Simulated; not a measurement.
# Mo4Ho2, r2SCAN: a self-consistent calculation at fixed positions

Program: an electronic-structure code (development build), plane waves with its own PAW datasets. The cell is a known structure type with other elements put in, at an estimated volume. It was generated, and needn't be a real material.

## Input

Lengths are in Å, energies in eV and positions fractional. Keys for the starting density, mixing and convergence are left out.

```yaml
crystal:
  lattice:
    - [3.05344434, 6.10688868, 3.05344434]
    - [3.05344434, 0.0, 3.05344434]
    - [-3.05344434, 0.0, 3.05344434]
  atoms:
    - { symbol: Mo, position: [0.25, 0.25, 0.0], spin: 2.0 }
    - { symbol: Mo, position: [0.75, 0.25, 0.5], spin: 2.0 }
    - { symbol: Mo, position: [0.25, 0.75, 0.5], spin: 2.0 }
    - { symbol: Mo, position: [0.75, 0.75, 0.0], spin: 2.0 }
    - { symbol: Ho, position: [0.0, 0.0, 0.0], spin: 4.0 }
    - { symbol: Ho, position: [0.5, 0.0, 0.5], spin: 4.0 }
kpoints:
  mp_grid: { grid: [3, 5, 4], shift: [0.5, 0.5, 0.5] }
magnetization:
  spin_polarized: true
scf:
  occupations: { method: gaussian, width: 0.0433 }
hamiltonian:
  pseudopotentials: { kind: paw }
  xc: r2scan
basis:
  ecutwfc: 500
```

## Result

- Free energy: -42523.4863 eV per cell, -7087.2477 eV per atom (its zero depends on the PAW datasets)
- Energy extrapolated to zero smearing: -42523.4842 eV per cell
- Valence electrons: 98
- k-points at the start of the run: 30 (the crystal's symmetry wasn't imposed)
- Spin: collinear
- Total spin moment of the cell: about 7.8 μB

Electrons near each atom are the smooth valence density's integral over a sphere (radii in Å: Mo 1.40, Ho 1.40). The spheres may overlap, only waves up to 11 Å⁻¹ are summed, and the values aren't ionic charges. The spin moments are the program's own, from other spheres that don't overlap.

| Atom | Electrons | Spin moment, μB |
|---|---|---|
| Mo 1 | 12.83 | 1.27 |
| Mo 2 | 12.83 | 1.27 |
| Mo 3 | 12.83 | -1.36 |
| Mo 4 | 12.83 | -1.36 |
| Ho 5 | 19.76 | 3.97 |
| Ho 6 | 19.76 | 3.97 |

Long-wave Fourier components of the smooth valence density, as its integral over the cell times exp(-iG·r), in electrons:

| h k l | d, Å | Re | Im |
|---|---|---|---|
| 2 1 0 | 3.526 | 29.9 | 0.01 |
| 0 1 0 | 3.526 | 29.9 | 0.00 |
| 1 0 1 | 3.526 | 29.9 | 0.00 |
| 1 0 -1 | 3.526 | 29.9 | 0.00 |
| 1 1 1 | 3.053 | -4.11 | 0.01 |
| 1 1 -1 | 3.053 | -4.11 | 0.01 |
| 2 0 0 | 3.053 | -4.09 | 0.00 |
| 3 1 1 | 2.159 | 40.1 | 0.00 |
| 3 1 -1 | 2.159 | 40.1 | 0.00 |
| 0 0 2 | 2.159 | 40.1 | 0.00 |
| 1 -1 1 | 2.159 | 40.1 | 0.00 |
| 1 -1 -1 | 2.159 | 40.1 | 0.00 |
| 2 2 0 | 2.159 | 40.1 | 0.01 |
| 0 1 2 | 1.841 | 16.3 | 0.01 |

This state isn't known to be the ground state. An open f shell has many self-consistent states, and a run often ends in a higher one.
